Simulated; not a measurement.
# S4N4C4Ca2, PBE: a self-consistent calculation at fixed positions

Program: an electronic-structure code (development build), plane waves with its own PAW datasets. The cell is a slab in vacuum. It was generated, and needn't be a real material.

## Input

Lengths are in Å, energies in eV and positions fractional. Keys for the starting density, mixing and convergence are left out.

```yaml
crystal:
  lattice:
    - [5.862179, 0.0, 0.0]
    - [-0.03463, -7.967008, 0.0]
    - [0.0, 0.0, 14.905603]
  atoms:
    - { symbol: S, position: [0.94042, 0.330845, 0.204063] }
    - { symbol: S, position: [0.492938, 0.172733, 0.349142] }
    - { symbol: S, position: [0.569621, 0.672947, 0.302117] }
    - { symbol: S, position: [0.02611, 0.825637, 0.159014] }
    - { symbol: "N", position: [0.791436, 0.546032, 0.01564] }
    - { symbol: "N", position: [0.006965, 0.946005, 0.340213] }
    - { symbol: "N", position: [0.351491, 0.456582, 0.12876] }
    - { symbol: "N", position: [0.518574, 0.051058, 0.165219] }
    - { symbol: C, position: [0.327327, 0.601332, 0.34607] }
    - { symbol: C, position: [0.011856, 0.907161, 0.26047] }
    - { symbol: C, position: [0.190658, 0.395082, 0.163209] }
    - { symbol: C, position: [0.495694, 0.105057, 0.244758] }
    - { symbol: Ca, position: [0.635313, 0.252473, 0.036465] }
    - { symbol: Ca, position: [0.520979, 0.759103, 0.108414] }
kpoints:
  mp_grid: { grid: [3, 3, 1], shift: [0.5, 0.5, 0.0] }
magnetization:
  spin_polarized: false
scf:
  occupations: { method: fermi_dirac }
  lower_state_search: "off"
hamiltonian:
  pseudopotentials: { kind: paw }
  xc: pbe
basis:
  ecutwfc: 420
```

## Result

- Free energy: -9774.4055 eV per cell, -698.1718 eV per atom (its zero depends on the PAW datasets)
- Energy extrapolated to zero smearing: -9774.2418 eV per cell
- Valence electrons: 80
- k-points at the start of the run: 5
- Spin: not polarised

Electrons near each atom are the smooth valence density's integral over a sphere (radii in Å: S 1.32, N 1.02, C 1.06, Ca 1.40). The spheres may overlap, only waves up to 11 Å⁻¹ are summed, and the values aren't ionic charges.

| Atom | Electrons |
|---|---|
| S 1 | 5.51 |
| S 2 | 5.50 |
| S 3 | 5.47 |
| S 4 | 5.63 |
| N 5 | 4.30 |
| N 6 | 5.06 |
| N 7 | 5.32 |
| N 8 | 5.16 |
| C 9 | 3.42 |
| C 10 | 4.65 |
| C 11 | 4.76 |
| C 12 | 4.46 |
| Ca 13 | 8.31 |
| Ca 14 | 8.32 |

Long-wave Fourier components of the smooth valence density, as the integral over the cell of the density times exp(-iG·r), in electrons:

| h k l | d, Å | Re | Im |
|---|---|---|---|
| 0 0 1 | 14.906 | 23.9 | -55.9 |
| 0 1 0 | 7.967 | -0.12 | 0.13 |
| 0 0 2 | 7.453 | -12.8 | -17.1 |
| 0 1 1 | 7.026 | -5.58 | -7.33 |
| 0 1 -1 | 7.026 | -10.2 | 1.80 |
| 1 0 0 | 5.862 | -14.5 | 4.58 |
| 1 0 1 | 5.455 | -10.0 | 16.4 |
| 1 0 -1 | 5.455 | -4.80 | 0.78 |
| 0 1 2 | 5.443 | -9.84 | 1.18 |
| 0 1 -2 | 5.443 | -8.91 | -8.44 |
| 0 0 3 | 4.968 | 3.32 | -8.29 |
| 1 -1 0 | 4.731 | -1.52 | -2.40 |
| 1 1 0 | 4.712 | 4.11 | 5.77 |
| 1 0 2 | 4.608 | -3.98 | 15.1 |

This state isn't known to be the ground state.
